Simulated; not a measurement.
# HfLi2F6, r2SCAN: a self-consistent calculation at fixed positions

Program: an electronic-structure code (development build), plane waves with its own PAW datasets. The cell is a known structure type with other elements put in, at an estimated volume, with no exact symmetry. It was generated, and needn't be a real material.

## Input

Lengths are in Å, energies in eV and positions fractional. Keys for the starting density, mixing and convergence are left out.

```yaml
crystal:
  lattice:
    - [2.55410043, 4.29714224, 0.01992655]
    - [-2.50822949, 4.27065813, 0.06074614]
    - [-0.03811201, 0.04348819, 4.48757736]
  atoms:
    - { symbol: Hf, position: [0.986927, 0.01417, 0.014461] }
    - { symbol: Li, position: [0.340252, 0.328028, 0.507376] }
    - { symbol: Li, position: [0.670142, 0.668184, 0.497841] }
    - { symbol: F, position: [0.022471, 0.314344, 0.240384] }
    - { symbol: F, position: [0.667302, 0.001441, 0.238969] }
    - { symbol: F, position: [0.343916, 0.667517, 0.253011] }
    - { symbol: F, position: [0.681192, 0.332868, 0.719002] }
    - { symbol: F, position: [0.304728, 0.99447, 0.734108] }
    - { symbol: F, position: [0.013688, 0.684524, 0.736049] }
kpoints:
  mp_grid: { grid: [4, 4, 4], shift: [0.0, 0.5, 0.5] }
magnetization:
  spin_polarized: false
scf:
  occupations: { method: fermi_dirac, width: 0.0176 }
  lower_state_search: "off"
hamiltonian:
  pseudopotentials: { kind: paw }
  xc: r2scan
basis:
  ecutwfc: 500
```

## Result

- Free energy: -21017.4734 eV per cell, -2335.2748 eV per atom (its zero depends on the PAW datasets)
- Energy extrapolated to zero smearing: -21017.4734 eV per cell
- Valence electrons: 74
- k-points at the start of the run: 32
- Spin: not polarised

Electrons near each atom are the smooth valence density's integral over a sphere (radii in Å: Hf 1.40, Li 1.40, F 0.96). The spheres may overlap, only waves up to 11 Å⁻¹ are summed, and the values aren't ionic charges.

| Atom | Electrons |
|---|---|
| Hf 1 | 24.64 |
| Li 2 | 3.48 |
| Li 3 | 3.53 |
| F 4 | 6.83 |
| F 5 | 6.83 |
| F 6 | 6.78 |
| F 7 | 6.79 |
| F 8 | 6.81 |
| F 9 | 6.79 |

Long-wave Fourier components of the smooth valence density, as its integral over the cell times exp(-iG·r), in electrons:

| h k l | d, Å | Re | Im |
|---|---|---|---|
| 0 0 1 | 4.487 | 14.7 | -1.89 |
| 1 0 0 | 4.378 | 19.5 | 0.30 |
| 0 1 0 | 4.337 | 19.8 | -1.66 |
| 1 1 0 | 4.283 | 20.7 | -1.04 |
| 0 1 1 | 3.156 | 19.1 | -3.14 |
| 1 0 -1 | 3.141 | 19.5 | 1.21 |
| 1 1 1 | 3.128 | 18.4 | 0.46 |
| 1 0 1 | 3.126 | 20.2 | 1.47 |
| 0 1 -1 | 3.082 | 20.6 | 0.15 |
| 1 1 -1 | 3.069 | 18.0 | -0.34 |
| 1 -1 0 | 2.531 | 5.46 | 2.98 |
| 2 1 0 | 2.499 | 3.10 | 1.46 |
| 1 2 0 | 2.475 | 3.33 | -0.81 |
| 0 0 2 | 2.243 | -9.68 | -7.01 |

This state isn't known to be the ground state.
